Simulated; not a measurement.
# LiHgPt3Y, a composed functional: a self-consistent calculation at fixed positions

Program: an electronic-structure code (development build), plane waves with its own PAW datasets. The cell is a stack of two films. It was generated, and needn't be a real material.

## Input

Lengths are in Å, energies in eV and positions fractional. Keys for the starting density, mixing and convergence are left out.

```yaml
crystal:
  lattice:
    - [4.234615, 0.00204, 0.004507]
    - [0.001721, 3.563175, 0.001792]
    - [0.007258, 0.003419, 6.838947]
  atoms:
    - { symbol: Li, position: [0.660022, 0.294684, 0.181333] }
    - { symbol: Hg, position: [0.16832, 0.852902, 0.175735] }
    - { symbol: Pt, position: [0.985855, 0.182846, 0.838269] }
    - { symbol: Pt, position: [0.475602, 0.235763, 0.501421] }
    - { symbol: Pt, position: [0.025739, 0.690124, 0.526614] }
    - { symbol: "Y", position: [0.501178, 0.70651, 0.825153] }
kpoints:
  mp_grid: { grid: [4, 5, 3], shift: [0.5, 0.5, 0.5] }
magnetization:
  spin_polarized: false
scf:
  occupations: { method: fermi_dirac }
  lower_state_search: "off"
hamiltonian:
  pseudopotentials: { kind: paw }
  xc:
    exchange: { pbe: { weight: 1.0, kappa: 0.933, mu: 0.1504 } }
    correlation: pbesol
basis:
  ecutwfc: 420
```

## Result

- Free energy: -55026.0805 eV per cell, -9171.0134 eV per atom (its zero depends on the PAW datasets)
- Energy extrapolated to zero smearing: -55026.0408 eV per cell
- Valence electrons: 88
- k-points at the start of the run: 30
- Spin: not polarised

Electrons near each atom are the smooth valence density's integral over a sphere (radii in Å: Li 1.40, Hg 1.40, Pt 1.40, Y 1.40). The spheres may overlap, only waves up to 11 Å⁻¹ are summed, and the values aren't ionic charges.

| Atom | Electrons |
|---|---|
| Li 1 | 3.11 |
| Hg 2 | 18.80 |
| Pt 3 | 17.15 |
| Pt 4 | 17.06 |
| Pt 5 | 17.14 |
| Y 6 | 9.23 |

Long-wave Fourier components of the smooth valence density, as its integral over the cell times exp(-iG·r), in electrons:

| h k l | d, Å | Re | Im |
|---|---|---|---|
| 0 0 1 | 6.839 | -10.3 | 6.37 |
| 1 0 0 | 4.235 | 12.9 | -14.7 |
| 1 0 1 | 3.604 | -3.46 | 1.34 |
| 1 0 -1 | 3.597 | 16.8 | -2.04 |
| 0 1 0 | 3.563 | 7.92 | 3.17 |
| 0 0 2 | 3.420 | 5.12 | -0.97 |
| 0 1 1 | 3.161 | 18.2 | -2.84 |
| 0 1 -1 | 3.159 | -1.69 | 6.33 |
| 1 1 0 | 2.728 | 14.6 | 5.07 |
| 1 -1 0 | 2.725 | -5.71 | -16.2 |
| 1 0 2 | 2.663 | -12.8 | -0.22 |
| 1 0 -2 | 2.658 | 3.43 | 3.18 |
| 1 1 1 | 2.535 | 20.2 | -30.4 |
| 1 -1 1 | 2.532 | -15.6 | 25.7 |

This state isn't known to be the ground state.
